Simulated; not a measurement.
# Tb2In2Ag4, PBE: a self-consistent calculation at fixed positions

Program: an electronic-structure code (development build), plane waves with its own PAW datasets. The cell matches entry 1509653 of the Crystallography Open Database, at 0.987 times its volume per atom.

## Input

Lengths are in Å, energies in eV and positions fractional. Keys for the starting density, mixing and convergence are left out.

```yaml
crystal:
  lattice:
    - [0.0, 6.86578183, 6.86578183]
    - [3.43289091, 0.0, 3.43289091]
    - [3.43289091, 3.43289091, 0.0]
  atoms:
    - { symbol: Tb, position: [0.25, 0.5, 0.5], spin: 6.0 }
    - { symbol: Tb, position: [0.75, 0.5, 0.5], spin: 6.0 }
    - { symbol: In, position: [0.0, 0.0, 0.0], spin: 0.0 }
    - { symbol: In, position: [0.5, 0.0, 0.0], spin: 0.0 }
    - { symbol: Ag, position: [0.125, 0.25, 0.25], spin: 0.0 }
    - { symbol: Ag, position: [0.625, 0.25, 0.25], spin: 0.0 }
    - { symbol: Ag, position: [0.375, 0.75, 0.75], spin: 0.0 }
    - { symbol: Ag, position: [0.875, 0.75, 0.75], spin: 0.0 }
kpoints:
  mp_grid: { grid: [3, 5, 5], shift: [0.0, 0.5, 0.5] }
magnetization:
  spin_polarized: true
scf:
  occupations: { method: fermi_dirac }
hamiltonian:
  pseudopotentials: { kind: paw }
  xc: pbe
basis:
  ecutwfc: 420
```

## Result

- Free energy: -61448.0566 eV per cell, -7681.0071 eV per atom (its zero depends on the PAW datasets)
- Energy extrapolated to zero smearing: -61447.8528 eV per cell
- Valence electrons: 140
- k-points at the start of the run: 24
- Spin: collinear
- Total spin moment of the cell: about 11.9 μB

Electrons near each atom are the smooth valence density's integral over a sphere (radii in Å: Tb 1.40, In 1.40, Ag 1.40). The spheres may overlap, only waves up to 11 Å⁻¹ are summed, and the values aren't ionic charges. The spin moments are the program's own, from other spheres that don't overlap.

| Atom | Electrons | Spin moment, μB |
|---|---|---|
| Tb 1 | 16.83 | 5.85 |
| Tb 2 | 16.83 | 5.85 |
| In 3 | 11.54 | -0.01 |
| In 4 | 11.54 | -0.01 |
| Ag 5 | 18.18 | 0.00 |
| Ag 6 | 18.18 | 0.00 |
| Ag 7 | 18.18 | 0.00 |
| Ag 8 | 18.18 | 0.00 |

Long-wave Fourier components of the smooth valence density, as its integral over the cell times exp(-iG·r), in electrons:

| h k l | d, Å | Re | Im |
|---|---|---|---|
| 2 0 0 | 3.964 | -9.03 | 0.00 |
| 2 1 1 | 3.964 | -9.03 | 0.00 |
| 0 0 1 | 3.964 | -9.03 | 0.00 |
| 0 1 0 | 3.964 | -9.03 | 0.00 |
| 0 1 1 | 3.433 | -13.0 | 0.00 |
| 2 0 1 | 3.433 | -13.0 | 0.00 |
| 2 1 0 | 3.433 | -13.0 | 0.00 |
| 2 0 -1 | 2.427 | 73.1 | 0.00 |
| 2 -1 0 | 2.427 | 73.1 | 0.00 |
| 4 1 1 | 2.427 | 73.1 | 0.00 |
| 2 1 2 | 2.427 | 73.1 | 0.00 |
| 2 2 1 | 2.427 | 73.1 | 0.00 |
| 0 1 -1 | 2.427 | 73.1 | 0.00 |
| 4 1 0 | 2.070 | -6.07 | 0.00 |

This state isn't known to be the ground state. An open f shell has many self-consistent states, and a run often ends in a higher one.
